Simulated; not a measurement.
# Ir2C2O6, a composed functional: a self-consistent calculation at fixed positions

Program: an electronic-structure code (development build), plane waves with its own PAW datasets. The cell is a known structure type with other elements put in, then strained and with its atoms displaced. It was generated, and needn't be a real material.

## Input

Lengths are in Å, energies in eV and positions fractional. Keys for the starting density, mixing and convergence are left out.

```yaml
crystal:
  lattice:
    - [4.578308, -0.039228, 0.036434]
    - [-2.323127, 4.028797, -0.019398]
    - [0.06163, -2.674244, 5.188975]
  atoms:
    - { symbol: Ir, position: [0.017093, 0.021561, 0.004411] }
    - { symbol: Ir, position: [0.519713, 0.013729, 0.509705] }
    - { symbol: C, position: [0.25251, 0.471164, 0.730589] }
    - { symbol: C, position: [0.766242, 0.494434, 0.255257] }
    - { symbol: O, position: [0.984451, 0.230328, 0.735347] }
    - { symbol: O, position: [0.56191, 0.523234, 0.770269] }
    - { symbol: O, position: [0.223415, 0.764429, 0.758255] }
    - { symbol: O, position: [0.052945, 0.785239, 0.240421] }
    - { symbol: O, position: [0.453696, 0.474528, 0.245758] }
    - { symbol: O, position: [0.760821, 0.236193, 0.246068] }
kpoints:
  mp_grid: { grid: [5, 5, 4], shift: [0.5, 0.5, 0.5] }
magnetization:
  spin_polarized: false
scf:
  occupations: { method: fermi_dirac }
  lower_state_search: "off"
hamiltonian:
  pseudopotentials: { kind: paw }
  xc: { exchange: { b88: 0.54, slater: 0.46 }, correlation: lyp }
basis:
  ecutwfc: 420
```

## Result

- Free energy: -27389.3464 eV per cell, -2738.9346 eV per atom (its zero depends on the PAW datasets)
- Energy extrapolated to zero smearing: -27389.2446 eV per cell
- Valence electrons: 78
- k-points at the start of the run: 50
- Spin: not polarised

Electrons near each atom are the smooth valence density's integral over a sphere (radii in Å: Ir 1.40, C 1.06, O 0.95). The spheres may overlap, only waves up to 11 Å⁻¹ are summed, and the values aren't ionic charges.

| Atom | Electrons |
|---|---|
| Ir 1 | 16.26 |
| Ir 2 | 15.96 |
| C 3 | 6.02 |
| C 4 | 5.93 |
| O 5 | 6.17 |
| O 6 | 5.94 |
| O 7 | 5.88 |
| O 8 | 5.86 |
| O 9 | 5.89 |
| O 10 | 6.17 |

Long-wave Fourier components of the smooth valence density, as its integral over the cell times exp(-iG·r), in electrons:

| h k l | d, Å | Re | Im |
|---|---|---|---|
| 0 0 1 | 5.188 | 0.58 | 0.39 |
| 0 1 -1 | 3.882 | 0.88 | 0.38 |
| 1 -1 0 | 3.865 | -0.25 | -0.26 |
| 1 0 0 | 3.837 | 1.65 | -0.48 |
| 1 -1 1 | 3.581 | 12.6 | -0.85 |
| 0 1 0 | 3.563 | 10.9 | -3.16 |
| 1 0 -1 | 3.501 | 12.7 | -2.06 |
| 0 1 -2 | 2.792 | 29.1 | 0.77 |
| 1 0 1 | 2.789 | 25.0 | -2.25 |
| 1 -1 -1 | 2.772 | 27.2 | -1.35 |
| 0 0 2 | 2.594 | -9.80 | -2.05 |
| 1 -1 2 | 2.474 | 1.55 | 2.39 |
| 0 1 1 | 2.458 | -1.32 | 0.35 |
| 1 0 -2 | 2.428 | -0.87 | 1.79 |

This state isn't known to be the ground state.
